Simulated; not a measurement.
# V4N4CdF2, r2SCAN: a self-consistent calculation at fixed positions

Program: an electronic-structure code (development build), plane waves with its own PAW datasets. The cell is a stack of two films. It was generated, and needn't be a real material.

## Input

Lengths are in Å, energies in eV and positions fractional. Keys for the starting density, mixing and convergence are left out.

```yaml
crystal:
  lattice:
    - [3.289365, 0.00377, 0.044175]
    - [1.641417, -2.882196, 0.071749]
    - [0.15052, -0.195395, 12.055718]
  atoms:
    - { symbol: V, position: [0.63178, 0.589169, 0.113775] }
    - { symbol: V, position: [0.932562, 0.895864, 0.278471] }
    - { symbol: V, position: [0.272115, 0.305949, 0.435409] }
    - { symbol: V, position: [0.616232, 0.635494, 0.579559] }
    - { symbol: "N", position: [0.960264, 0.923823, 0.030518] }
    - { symbol: "N", position: [0.315447, 0.226323, 0.195689] }
    - { symbol: "N", position: [0.61753, 0.573994, 0.350834] }
    - { symbol: "N", position: [0.95183, 0.872304, 0.501951] }
    - { symbol: Cd, position: [0.156002, 0.489724, 0.942292] }
    - { symbol: F, position: [0.189182, 0.467039, 0.683701] }
    - { symbol: F, position: [0.829217, 0.160231, 0.851058] }
kpoints:
  mp_grid: { grid: [6, 6, 2], shift: [0.5, 0.0, 0.0] }
magnetization:
  spin_polarized: false
scf:
  occupations: { method: fermi_dirac }
  lower_state_search: "off"
hamiltonian:
  pseudopotentials: { kind: paw }
  xc: r2scan
basis:
  ecutwfc: 500
```

## Result

- Free energy: -23096.0697 eV per cell, -2099.6427 eV per atom (its zero depends on the PAW datasets)
- Energy extrapolated to zero smearing: -23095.9469 eV per cell
- Valence electrons: 106
- k-points at the start of the run: 36
- Spin: not polarised

Electrons near each atom are the smooth valence density's integral over a sphere (radii in Å: V 1.40, N 1.02, Cd 1.40, F 0.96). The spheres may overlap, only waves up to 11 Å⁻¹ are summed, and the values aren't ionic charges.

| Atom | Electrons |
|---|---|
| V 1 | 12.60 |
| V 2 | 12.85 |
| V 3 | 13.21 |
| V 4 | 12.58 |
| N 5 | 5.30 |
| N 6 | 4.96 |
| N 7 | 5.04 |
| N 8 | 5.14 |
| Cd 9 | 19.69 |
| F 10 | 6.72 |
| F 11 | 6.76 |

Long-wave Fourier components of the smooth valence density, as its integral over the cell times exp(-iG·r), in electrons:

| h k l | d, Å | Re | Im |
|---|---|---|---|
| 0 0 1 | 12.047 | 2.81 | -10.2 |
| 0 0 2 | 6.024 | 15.7 | 4.36 |
| 0 0 3 | 4.016 | 2.47 | 13.3 |
| 0 0 4 | 3.012 | -4.82 | 7.32 |
| 0 1 0 | 2.883 | -21.2 | 3.30 |
| 1 0 0 | 2.860 | 9.32 | -3.45 |
| 1 1 0 | 2.853 | -5.53 | 13.1 |
| 0 1 1 | 2.825 | 0.35 | -10.7 |
| 1 1 1 | 2.801 | 1.03 | 4.15 |
| 1 0 1 | 2.787 | 14.2 | 1.84 |
| 0 1 -1 | 2.783 | -9.74 | 6.84 |
| 1 0 -1 | 2.779 | 4.20 | -4.28 |
| 1 1 -1 | 2.752 | 5.32 | 6.98 |
| 0 1 2 | 2.635 | 0.95 | 6.10 |

This state isn't known to be the ground state.
